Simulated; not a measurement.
# Y2Se6Ag2Ba2, r2SCAN: a self-consistent calculation at fixed positions

Program: an electronic-structure code (development build), plane waves with its own PAW datasets. The cell is a slab in vacuum. It was generated, and needn't be a real material.

## Input

Lengths are in Å, energies in eV and positions fractional. Keys for the starting density, mixing and convergence are left out.

```yaml
crystal:
  lattice:
    - [9.791794, 0.0, 0.0]
    - [2.8964, -11.116094, 0.0]
    - [0.0, 0.0, 19.2574678]
  atoms:
    - { symbol: "Y", position: [0.058624, 0.011211, 0.45526701] }
    - { symbol: "Y", position: [0.22088, 0.552605, 0.54537984] }
    - { symbol: Se, position: [0.758602, 0.0415, 0.44138721] }
    - { symbol: Se, position: [0.484719, 0.612777, 0.5439008] }
    - { symbol: Se, position: [0.353288, 0.988326, 0.48411226] }
    - { symbol: Se, position: [0.918376, 0.50043, 0.53336587] }
    - { symbol: Ag, position: [0.101082, 0.289348, 0.50866691] }
    - { symbol: Ag, position: [0.312155, 0.811125, 0.55861279] }
    - { symbol: Se, position: [0.055701, 0.805041, 0.53883809] }
    - { symbol: Se, position: [0.38043, 0.297988, 0.54512857] }
    - { symbol: Ba, position: [0.712184, 0.305894, 0.52700726] }
    - { symbol: Ba, position: [0.701373, 0.792688, 0.55262998] }
kpoints:
  mp_grid: { grid: [2, 2, 1], shift: [0.0, 0.5, 0.0] }
magnetization:
  spin_polarized: false
scf:
  occupations: { method: cold, width: 0.1178 }
  lower_state_search: "off"
hamiltonian:
  pseudopotentials: { kind: paw }
  xc: r2scan
efield:
  axis: 3
  dipole_correction: true
basis:
  ecutwfc: 500
```

## Result

- Free energy: -67735.3650 eV per cell, -5644.6137 eV per atom (its zero depends on the PAW datasets)
- Energy extrapolated to zero smearing: -67735.3650 eV per cell
- Valence electrons: 176
- k-points at the start of the run: 2
- Spin: not polarised

Electrons near each atom are the smooth valence density's integral over a sphere (radii in Å: Y 1.40, Se 1.40, Ag 1.40, Ba 1.40). The spheres may overlap, only waves up to 11 Å⁻¹ are summed, and the values aren't ionic charges.

| Atom | Electrons |
|---|---|
| Y 1 | 8.63 |
| Y 2 | 8.61 |
| Se 3 | 14.92 |
| Se 4 | 15.07 |
| Se 5 | 14.91 |
| Se 6 | 14.95 |
| Ag 7 | 17.88 |
| Ag 8 | 18.14 |
| Se 9 | 15.08 |
| Se 10 | 14.92 |
| Ba 11 | 7.28 |
| Ba 12 | 7.25 |

Long-wave Fourier components of the smooth valence density, as its integral over the cell times exp(-iG·r), in electrons:

| h k l | d, Å | Re | Im |
|---|---|---|---|
| 0 0 1 | 19.258 | -168 | 21.1 |
| 0 1 0 | 11.116 | 6.04 | 8.94 |
| 0 0 2 | 9.629 | 144 | -38.9 |
| 0 1 1 | 9.627 | -16.1 | -23.7 |
| 0 1 -1 | 9.627 | 5.68 | 8.96 |
| 1 0 0 | 9.475 | 6.51 | -31.0 |
| 1 0 1 | 8.502 | 5.03 | 25.1 |
| 1 0 -1 | 8.502 | -18.9 | 35.2 |
| 1 1 0 | 8.321 | 7.49 | -8.70 |
| 1 1 1 | 7.638 | -2.92 | 10.3 |
| 1 1 -1 | 7.638 | -9.04 | 8.25 |
| 0 1 2 | 7.278 | 22.6 | 33.3 |
| 0 1 -2 | 7.278 | -16.6 | -27.1 |
| 1 0 2 | 6.754 | -13.6 | -18.9 |

This state isn't known to be the ground state.
